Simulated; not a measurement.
# Sm4As3, PBE: a self-consistent calculation at fixed positions

Program: an electronic-structure code (development build), plane waves with its own PAW datasets. The cell is a crystal's, with a point defect. It was generated, and needn't be a real material.

## Input

Lengths are in Å, energies in eV and positions fractional. Keys for the starting density, mixing and convergence are left out.

```yaml
crystal:
  lattice:
    - [-3.080793, 3.160284, 6.193412]
    - [3.09774, -3.11586, 6.179674]
    - [3.068392, 3.117197, 0.015343]
  atoms:
    - { symbol: Sm, position: [0.287372, 0.267864, 0.963882] }
    - { symbol: Sm, position: [0.247447, 0.76828, 0.50218] }
    - { symbol: Sm, position: [0.758322, 0.273465, 0.509748] }
    - { symbol: Sm, position: [0.748372, 0.79806, 0.014097] }
    - { symbol: As, position: [0.939448, 0.541718, 0.423473] }
    - { symbol: As, position: [0.496986, 0.014232, 0.518874] }
    - { symbol: As, position: [0.507103, 0.479828, 0.945832] }
kpoints:
  mp_grid: { grid: [3, 3, 4], shift: [0.5, 0.0, 0.5] }
magnetization:
  spin_polarized: false
scf:
  occupations: { method: fermi_dirac }
  lower_state_search: "off"
hamiltonian:
  pseudopotentials: { kind: paw }
  xc: pbe
basis:
  ecutwfc: 420
```

## Result

- Free energy: -47534.9362 eV per cell, -6790.7052 eV per atom (its zero depends on the PAW datasets)
- Energy extrapolated to zero smearing: -47533.2104 eV per cell
- Valence electrons: 109
- k-points at the start of the run: 18
- Spin: not polarised

Electrons near each atom are the smooth valence density's integral over a sphere (radii in Å: Sm 1.40, As 1.40). The spheres may overlap, only waves up to 11 Å⁻¹ are summed, and the values aren't ionic charges.

| Atom | Electrons |
|---|---|
| Sm 1 | 13.68 |
| Sm 2 | 13.56 |
| Sm 3 | 13.66 |
| Sm 4 | 13.66 |
| As 5 | 14.08 |
| As 6 | 14.13 |
| As 7 | 14.17 |

Long-wave Fourier components of the smooth valence density, as its integral over the cell times exp(-iG·r), in electrons:

| h k l | d, Å | Re | Im |
|---|---|---|---|
| 1 0 0 | 7.185 | -17.4 | 5.95 |
| 0 1 0 | 7.164 | -11.3 | 0.10 |
| 1 1 0 | 6.186 | -12.6 | 4.91 |
| 1 -1 0 | 4.403 | -10.4 | -11.4 |
| 0 0 1 | 4.373 | -11.9 | 2.31 |
| 1 0 1 | 3.764 | -7.51 | -13.4 |
| 0 1 -1 | 3.747 | -15.7 | -5.35 |
| 2 1 0 | 3.739 | -5.50 | -8.21 |
| 1 2 0 | 3.731 | -13.7 | -1.22 |
| 0 1 1 | 3.718 | -4.27 | -1.17 |
| 1 0 -1 | 3.708 | -16.5 | 8.12 |
| 2 0 0 | 3.592 | -8.41 | 12.4 |
| 1 1 1 | 3.583 | -8.40 | 17.6 |
| 0 2 0 | 3.582 | -5.71 | 8.38 |

This state isn't known to be the ground state.
